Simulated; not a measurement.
# NY, PBEsol: a self-consistent calculation at fixed positions

Program: an electronic-structure code (development build), plane waves with its own PAW datasets. The cell is strained, with displaced atoms. It was generated, and needn't be a real material.

## Input

Lengths are in Å, energies in eV and positions fractional. Keys for the starting density, mixing and convergence are left out.

```yaml
crystal:
  lattice:
    - [0.113202, 2.548879, 2.632923]
    - [2.521176, 0.126022, 2.620103]
    - [2.534526, 2.54941, 0.112671]
  atoms:
    - { symbol: "N", position: [0.990358, 0.000877, 0.980122] }
    - { symbol: "Y", position: [0.531587, 0.480164, 0.533239] }
kpoints:
  mp_grid: { grid: [6, 6, 6], shift: [0.0, 0.5, 0.5] }
magnetization:
  spin_polarized: false
scf:
  occupations: { method: fermi_dirac }
  lower_state_search: "off"
hamiltonian:
  pseudopotentials: { kind: paw }
  xc: pbesol
basis:
  ecutwfc: 420
```

## Result

- Free energy: -4176.9615 eV per cell, -2088.4808 eV per atom (its zero depends on the PAW datasets)
- Energy extrapolated to zero smearing: -4176.9615 eV per cell
- Valence electrons: 16
- k-points at the start of the run: 108
- Spin: not polarised

Electrons near each atom are the smooth valence density's integral over a sphere (radii in Å: N 1.02, Y 1.40). The spheres may overlap, only waves up to 11 Å⁻¹ are summed, and the values aren't ionic charges.

| Atom | Electrons |
|---|---|
| N 1 | 4.76 |
| Y 2 | 9.00 |

Long-wave Fourier components of the smooth valence density, as its integral over the cell times exp(-iG·r), in electrons:

| h k l | d, Å | Re | Im |
|---|---|---|---|
| 1 1 1 | 3.032 | -1.63 | 2.14 |
| 0 0 1 | 2.859 | -1.57 | 1.46 |
| 1 0 0 | 2.853 | -1.55 | 1.19 |
| 0 1 0 | 2.834 | -1.59 | -0.63 |
| 1 1 0 | 2.566 | 7.37 | -0.14 |
| 1 0 1 | 2.482 | 6.60 | -1.06 |
| 0 1 1 | 2.467 | 6.92 | 0.02 |
| 2 1 1 | 1.829 | 3.65 | -0.66 |
| 1 2 1 | 1.813 | 3.84 | -0.07 |
| 1 1 2 | 1.795 | 3.43 | -0.55 |
| 1 0 -1 | 1.746 | 3.52 | -0.08 |
| 0 1 -1 | 1.742 | 3.37 | 0.46 |
| 1 -1 0 | 1.708 | 3.19 | -0.51 |
| 2 2 1 | 1.583 | -0.37 | 0.81 |

This state isn't known to be the ground state.
